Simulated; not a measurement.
# K2AlSe6, a composed functional: a self-consistent calculation at fixed positions

Program: an electronic-structure code (development build), plane waves with its own PAW datasets. The cell is a known structure type with other elements put in, at an estimated volume. It was generated, and needn't be a real material.

## Input

Lengths are in Å, energies in eV and positions fractional. Keys for the starting density, mixing and convergence are left out.

```yaml
crystal:
  lattice:
    - [3.353629, 5.808654, 0.0]
    - [-3.353629, 5.808654, 0.0]
    - [0.0, 0.0, 5.453726]
  atoms:
    - { symbol: K, position: [0.33333, 0.33334, 0.69254] }
    - { symbol: K, position: [0.66667, 0.66666, 0.30746] }
    - { symbol: Al, position: [0.0, 0.0, 0.0] }
    - { symbol: Se, position: [0.15549, 0.1555, 0.22237] }
    - { symbol: Se, position: [0.68901, 0.15549, 0.22237] }
    - { symbol: Se, position: [0.1555, 0.68901, 0.22237] }
    - { symbol: Se, position: [0.31099, 0.8445, 0.77763] }
    - { symbol: Se, position: [0.8445, 0.84451, 0.77763] }
    - { symbol: Se, position: [0.84451, 0.31099, 0.77763] }
kpoints:
  mp_grid: { grid: [3, 3, 4], shift: [0.0, 0.0, 0.5] }
magnetization:
  spin_polarized: false
scf:
  occupations: { method: cold, width: 0.1232 }
  lower_state_search: "off"
hamiltonian:
  pseudopotentials: { kind: paw }
  xc: { exchange: r2scan, correlation: pbesol }
basis:
  ecutwfc: 500
```

## Result

- Free energy: -36538.2093 eV per cell, -4059.8010 eV per atom (its zero depends on the PAW datasets)
- Energy extrapolated to zero smearing: -36538.2037 eV per cell
- Valence electrons: 117
- k-points at the start of the run: 8
- Spin: not polarised

Electrons near each atom are the smooth valence density's integral over a sphere (radii in Å: K 1.40, Al 1.40, Se 1.40). The spheres may overlap, only waves up to 11 Å⁻¹ are summed, and the values aren't ionic charges.

| Atom | Electrons |
|---|---|
| K 1 | 7.84 |
| K 2 | 7.84 |
| Al 3 | 4.08 |
| Se 4 | 15.03 |
| Se 5 | 15.03 |
| Se 6 | 15.03 |
| Se 7 | 15.03 |
| Se 8 | 15.03 |
| Se 9 | 15.03 |

Long-wave Fourier components of the smooth valence density, as its integral over the cell times exp(-iG·r), in electrons:

| h k l | d, Å | Re | Im |
|---|---|---|---|
| 0 1 0 | 5.809 | 15.8 | 0.00 |
| 1 0 0 | 5.809 | 15.8 | 0.00 |
| 1 1 0 | 5.809 | 15.8 | 0.00 |
| 0 0 1 | 5.454 | 11.3 | 0.00 |
| 0 1 1 | 3.976 | -1.54 | 0.00 |
| 0 1 -1 | 3.976 | 14.9 | 0.00 |
| 1 0 1 | 3.976 | -1.54 | 0.00 |
| 1 0 -1 | 3.976 | 14.9 | 0.00 |
| 1 1 1 | 3.976 | 14.9 | 0.00 |
| 1 1 -1 | 3.976 | -1.54 | 0.00 |
| 1 2 0 | 3.354 | -10.3 | 0.00 |
| 2 1 0 | 3.354 | -10.3 | 0.00 |
| 1 -1 0 | 3.354 | -10.3 | 0.00 |
| 0 2 0 | 2.904 | -35.5 | 0.00 |

This state isn't known to be the ground state.
